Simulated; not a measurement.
# DyRu2B2, HSE06: a self-consistent calculation at fixed positions

Program: an electronic-structure code (development build), plane waves with its own PAW datasets. The cell is a known structure type with other elements put in, at an estimated volume. It was generated, and needn't be a real material.

## Input

Lengths are in Å, energies in eV and positions fractional. Keys for the starting density, mixing and convergence are left out.

```yaml
crystal:
  lattice:
    - [0.0, 3.830668, 0.0]
    - [3.830668, 0.0, 0.0]
    - [1.915334, 1.915334, -4.358301]
  atoms:
    - { symbol: Dy, position: [0.0, 0.0, 0.0], spin: 5.0 }
    - { symbol: Ru, position: [0.75, 0.25, 0.5], spin: 2.0 }
    - { symbol: Ru, position: [0.25, 0.75, 0.5], spin: 2.0 }
    - { symbol: B, position: [0.354, 0.354, 0.292] }
    - { symbol: B, position: [0.646, 0.646, 0.708] }
kpoints:
  mp_grid: { grid: [3, 3, 3], shift: [0, 0, 0] }
magnetization:
  spin_polarized: true
scf:
  occupations: { method: fermi_dirac }
hamiltonian:
  pseudopotentials: { kind: paw }
  xc: hse06
basis:
  ecutwfc: 420
```

## Result

The hybrid ran on the mesh above. Its free energy and density were then corrected to a 5×5×4 mesh, by adding the change that a PBE run showed between the two meshes.

- Free energy: -22681.5587 eV per cell, -4536.3117 eV per atom (its zero depends on the PAW datasets)
- Valence electrons: 58
- Spin: collinear
- Total spin moment of the cell: about 5.2 μB

Electrons near each atom are the smooth valence density's integral over a sphere (radii in Å: Dy 1.40, Ru 1.40, B 1.15). The spheres may overlap, only waves up to 11 Å⁻¹ are summed, and the values aren't ionic charges. The spin moments are the program's own, from other spheres that don't overlap.

| Atom | Electrons | Spin moment, μB |
|---|---|---|
| Dy 1 | 17.86 | 5.07 |
| Ru 2 | 15.89 | -0.01 |
| Ru 3 | 15.89 | -0.01 |
| B 4 | 3.11 | 0.01 |
| B 5 | 3.11 | 0.01 |

Long-wave Fourier components of the smooth valence density, as the integral over the cell of the density times exp(-iG·r), in electrons:

| h k l | d, Å | Re | Im |
|---|---|---|---|
| 0 0 1 | 4.358 | -10.6 | 0.00 |
| 0 1 0 | 3.507 | 11.8 | 0.00 |
| 0 1 1 | 3.507 | 11.8 | 0.00 |
| 1 0 0 | 3.507 | 11.8 | 0.00 |
| 1 0 1 | 3.507 | 11.8 | 0.00 |
| 1 1 1 | 2.709 | -3.69 | 0.00 |
| 1 -1 0 | 2.709 | -3.69 | 0.00 |
| 0 1 2 | 2.315 | 11.5 | 0.00 |
| 0 1 -1 | 2.315 | 11.5 | 0.00 |
| 1 0 2 | 2.315 | 11.5 | 0.00 |
| 1 0 -1 | 2.315 | 11.5 | 0.00 |
| 1 1 0 | 2.301 | 23.7 | 0.00 |
| 1 1 2 | 2.301 | 23.7 | 0.00 |
| 1 -1 1 | 2.301 | 23.7 | 0.00 |

This state isn't known to be the ground state. The atoms' spin moments are those before the correction to the finer mesh. A hybrid can settle in a wrong state on a partly filled d or f shell, so these values are doubtful.
